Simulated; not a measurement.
# GeKO6Li6, r2SCAN: a self-consistent calculation at fixed positions

Program: an electronic-structure code (development build), plane waves with its own PAW datasets. The cell is disordered. It was generated, and needn't be a real material.

## Input

Lengths are in Å, energies in eV and positions fractional. Keys for the starting density, mixing and convergence are left out.

```yaml
crystal:
  lattice:
    - [5.529215, -1.026987, -0.445136]
    - [0.056072, 4.866707, 0.970717]
    - [0.092306, 0.01083, 5.299125]
  atoms:
    - { symbol: Ge, position: [0.064398, 0.512686, 0.535885] }
    - { symbol: K, position: [0.585898, 0.263216, 0.548176] }
    - { symbol: O, position: [0.031717, 0.148506, 0.747959] }
    - { symbol: O, position: [0.558405, 0.160436, 0.103248] }
    - { symbol: O, position: [0.300486, 0.131252, 0.894004] }
    - { symbol: O, position: [0.702144, 0.82303, 0.498859] }
    - { symbol: O, position: [0.867035, 0.068126, 0.00919] }
    - { symbol: O, position: [0.987108, 0.37824, 0.900596] }
    - { symbol: Li, position: [0.637165, 0.73472, 0.150241] }
    - { symbol: Li, position: [0.298027, 0.880329, 0.281286] }
    - { symbol: Li, position: [0.287459, 0.404334, 0.114408] }
    - { symbol: Li, position: [0.079254, 0.772633, 0.911919] }
    - { symbol: Li, position: [0.421951, 0.692231, 0.724688] }
    - { symbol: Li, position: [0.983827, 0.101228, 0.363935] }
kpoints:
  mp_grid: { grid: [3, 4, 4], shift: [0.5, 0.5, 0.0] }
magnetization:
  spin_polarized: false
scf:
  occupations: { method: gaussian, width: 0.0495 }
  lower_state_search: "off"
hamiltonian:
  pseudopotentials: { kind: paw }
  xc: r2scan
basis:
  ecutwfc: 500
```

## Result

- Free energy: -10471.5469 eV per cell, -747.9676 eV per atom (its zero depends on the PAW datasets)
- Energy extrapolated to zero smearing: -10471.5413 eV per cell
- Valence electrons: 77
- k-points at the start of the run: 24
- Spin: not polarised

Electrons near each atom are the smooth valence density's integral over a sphere (radii in Å: Ge 1.40, K 1.40, O 0.95, Li 1.40). The spheres may overlap, only waves up to 11 Å⁻¹ are summed, and the values aren't ionic charges.

| Atom | Electrons |
|---|---|
| Ge 1 | 13.42 |
| K 2 | 8.08 |
| O 3 | 5.76 |
| O 4 | 5.54 |
| O 5 | 5.59 |
| O 6 | 5.59 |
| O 7 | 5.63 |
| O 8 | 5.74 |
| Li 9 | 3.17 |
| Li 10 | 3.27 |
| Li 11 | 3.42 |
| Li 12 | 3.61 |
| Li 13 | 3.12 |
| Li 14 | 3.44 |

Long-wave Fourier components of the smooth valence density, as its integral over the cell times exp(-iG·r), in electrons:

| h k l | d, Å | Re | Im |
|---|---|---|---|
| 1 0 0 | 5.544 | 10.4 | -0.36 |
| 0 0 1 | 5.193 | -3.09 | 8.94 |
| 0 1 0 | 4.790 | 1.75 | -13.8 |
| 1 -1 0 | 3.985 | -7.88 | 8.40 |
| 0 1 1 | 3.911 | 18.3 | -12.2 |
| 1 0 -1 | 3.842 | -6.25 | -12.7 |
| 1 0 1 | 3.740 | 3.21 | 6.45 |
| 1 -1 -1 | 3.473 | 8.30 | -1.44 |
| 1 1 0 | 3.348 | -9.58 | 5.28 |
| 0 1 -1 | 3.229 | 6.84 | -4.87 |
| 1 1 1 | 2.976 | 11.4 | -6.26 |
| 1 -1 1 | 2.921 | 3.99 | -1.87 |
| 2 0 0 | 2.772 | 12.4 | -10.2 |
| 1 1 -1 | 2.675 | 0.51 | -2.96 |

This state isn't known to be the ground state.
